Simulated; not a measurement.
# CeRbTe2, a composed functional: a self-consistent calculation at fixed positions

Program: an electronic-structure code (development build), plane waves with its own PAW datasets. The cell is strained, with displaced atoms. It was generated, and needn't be a real material.

## Input

Lengths are in Å, energies in eV and positions fractional. Keys for the starting density, mixing and convergence are left out.

```yaml
crystal:
  lattice:
    - [4.726061, -0.004942, 0.024423]
    - [-2.367311, 4.09075, -0.008183]
    - [-2.320117, 1.373676, 8.784796]
  atoms:
    - { symbol: Ce, position: [0.010373, 0.975263, 0.99861] }
    - { symbol: Rb, position: [0.4979, 0.500696, 0.505279] }
    - { symbol: Te, position: [0.177308, 0.714804, 0.791395] }
    - { symbol: Te, position: [0.738823, 0.290424, 0.218997] }
kpoints:
  mp_grid: { grid: [5, 5, 2], shift: [0.5, 0.0, 0.0] }
magnetization:
  spin_polarized: false
scf:
  occupations: { method: gaussian, width: 0.0874 }
  lower_state_search: "off"
hamiltonian:
  pseudopotentials: { kind: paw }
  xc:
    exchange: { pbe: { weight: 1.0, kappa: 0.64, mu: 0.1763 } }
    correlation: lyp
basis:
  ecutwfc: 420
```

## Result

- Free energy: -23634.0810 eV per cell, -5908.5202 eV per atom (its zero depends on the PAW datasets)
- Energy extrapolated to zero smearing: -23634.0391 eV per cell
- Valence electrons: 53
- k-points at the start of the run: 26
- Spin: not polarised

Electrons near each atom are the smooth valence density's integral over a sphere (radii in Å: Ce 1.40, Rb 1.40, Te 1.40). The spheres may overlap, only waves up to 11 Å⁻¹ are summed, and the values aren't ionic charges.

| Atom | Electrons |
|---|---|
| Ce 1 | 9.24 |
| Rb 2 | 7.45 |
| Te 3 | 14.22 |
| Te 4 | 14.18 |

Long-wave Fourier components of the smooth valence density, as its integral over the cell times exp(-iG·r), in electrons:

| h k l | d, Å | Re | Im |
|---|---|---|---|
| 0 0 1 | 8.795 | 9.23 | 0.11 |
| 0 0 2 | 4.398 | -8.90 | 1.18 |
| 1 0 0 | 4.046 | 5.45 | 0.65 |
| 1 -1 -1 | 4.042 | -3.19 | -3.16 |
| 0 1 0 | 4.039 | -4.56 | 1.17 |
| 1 -1 0 | 3.920 | -10.3 | -7.75 |
| 0 1 1 | 3.907 | -11.1 | 2.01 |
| 1 0 -1 | 3.894 | -8.15 | -6.37 |
| 1 0 1 | 3.490 | 31.4 | 4.48 |
| 0 1 -1 | 3.472 | 29.5 | 1.28 |
| 1 -1 -2 | 3.467 | 28.7 | 5.67 |
| 1 -1 1 | 3.248 | -4.76 | -2.41 |
| 0 1 2 | 3.235 | -3.82 | 1.59 |
| 1 0 -2 | 3.216 | -10.9 | -4.71 |

This state isn't known to be the ground state.
